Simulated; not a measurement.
# Al4Li2Pd2Pr4Bi4, PBE: a self-consistent calculation at fixed positions

Program: an electronic-structure code (development build), plane waves with its own PAW datasets. The cell is a stack of two films. It was generated, and needn't be a real material.

## Input

Lengths are in Å, energies in eV and positions fractional. Keys for the starting density, mixing and convergence are left out.

```yaml
crystal:
  lattice:
    - [4.440221, -0.008414, 0.017102]
    - [2.227397, -3.896141, 0.027937]
    - [0.089043, -0.116551, 23.007607]
  atoms:
    - { symbol: Al, position: [0.48625, 0.2404, 0.018738] }
    - { symbol: Al, position: [0.820162, 0.567346, 0.162718] }
    - { symbol: Al, position: [0.130003, 0.938835, 0.084542] }
    - { symbol: Al, position: [0.446191, 0.287373, 0.228361] }
    - { symbol: Li, position: [0.44171, 0.281766, 0.122778] }
    - { symbol: Li, position: [0.748579, 0.580778, 0.267854] }
    - { symbol: Pd, position: [0.73589, 0.627546, 0.051922] }
    - { symbol: Pd, position: [0.122621, 0.911908, 0.194691] }
    - { symbol: Pr, position: [0.235695, 0.353388, 0.33835] }
    - { symbol: Pr, position: [0.617304, 0.648222, 0.519025] }
    - { symbol: Pr, position: [0.952249, 0.996218, 0.68191] }
    - { symbol: Pr, position: [0.266974, 0.327802, 0.860366] }
    - { symbol: Bi, position: [0.946477, 0.017332, 0.422655] }
    - { symbol: Bi, position: [0.28693, 0.318196, 0.606428] }
    - { symbol: Bi, position: [0.581471, 0.680315, 0.770176] }
    - { symbol: Bi, position: [0.941472, 0.007692, 0.946359] }
kpoints:
  mp_grid: { grid: [5, 5, 1], shift: [0.5, 0.5, 0.0] }
magnetization:
  spin_polarized: false
scf:
  occupations: { method: fermi_dirac }
  lower_state_search: "off"
hamiltonian:
  pseudopotentials: { kind: paw }
  xc: pbe
basis:
  ecutwfc: 420
```

## Result

- Free energy: -93833.8888 eV per cell, -5864.6181 eV per atom (its zero depends on the PAW datasets)
- Energy extrapolated to zero smearing: -93832.8343 eV per cell
- Valence electrons: 166
- k-points at the start of the run: 13
- Spin: not polarised

Electrons near each atom are the smooth valence density's integral over a sphere (radii in Å: Al 1.40, Li 1.40, Pd 1.40, Pr 1.40, Bi 1.40). The spheres may overlap, only waves up to 11 Å⁻¹ are summed, and the values aren't ionic charges.

| Atom | Electrons |
|---|---|
| Al 1 | 2.28 |
| Al 2 | 2.16 |
| Al 3 | 2.16 |
| Al 4 | 2.28 |
| Li 5 | 3.15 |
| Li 6 | 3.03 |
| Pd 7 | 17.45 |
| Pd 8 | 17.41 |
| Pr 9 | 10.52 |
| Pr 10 | 10.35 |
| Pr 11 | 10.42 |
| Pr 12 | 10.39 |
| Bi 13 | 12.99 |
| Bi 14 | 13.09 |
| Bi 15 | 13.00 |
| Bi 16 | 13.06 |

Long-wave Fourier components of the smooth valence density, as its integral over the cell times exp(-iG·r), in electrons:

| h k l | d, Å | Re | Im |
|---|---|---|---|
| 0 0 1 | 23.006 | 6.70 | -0.76 |
| 0 0 2 | 11.503 | 2.71 | -8.93 |
| 0 0 3 | 7.669 | 0.74 | -3.22 |
| 0 0 4 | 5.752 | -1.88 | 4.87 |
| 0 0 5 | 4.601 | 16.6 | -3.54 |
| 0 1 0 | 3.892 | 6.16 | 6.58 |
| 1 1 0 | 3.863 | 7.38 | -7.36 |
| 1 0 0 | 3.851 | 14.8 | -0.41 |
| 0 1 1 | 3.844 | 4.32 | 5.38 |
| 0 0 6 | 3.834 | -5.11 | -13.3 |
| 0 1 -1 | 3.831 | -4.25 | 17.1 |
| 1 1 1 | 3.817 | -1.30 | -15.0 |
| 1 1 -1 | 3.802 | 0.84 | 1.36 |
| 1 0 1 | 3.799 | -1.53 | -3.07 |

This state isn't known to be the ground state.
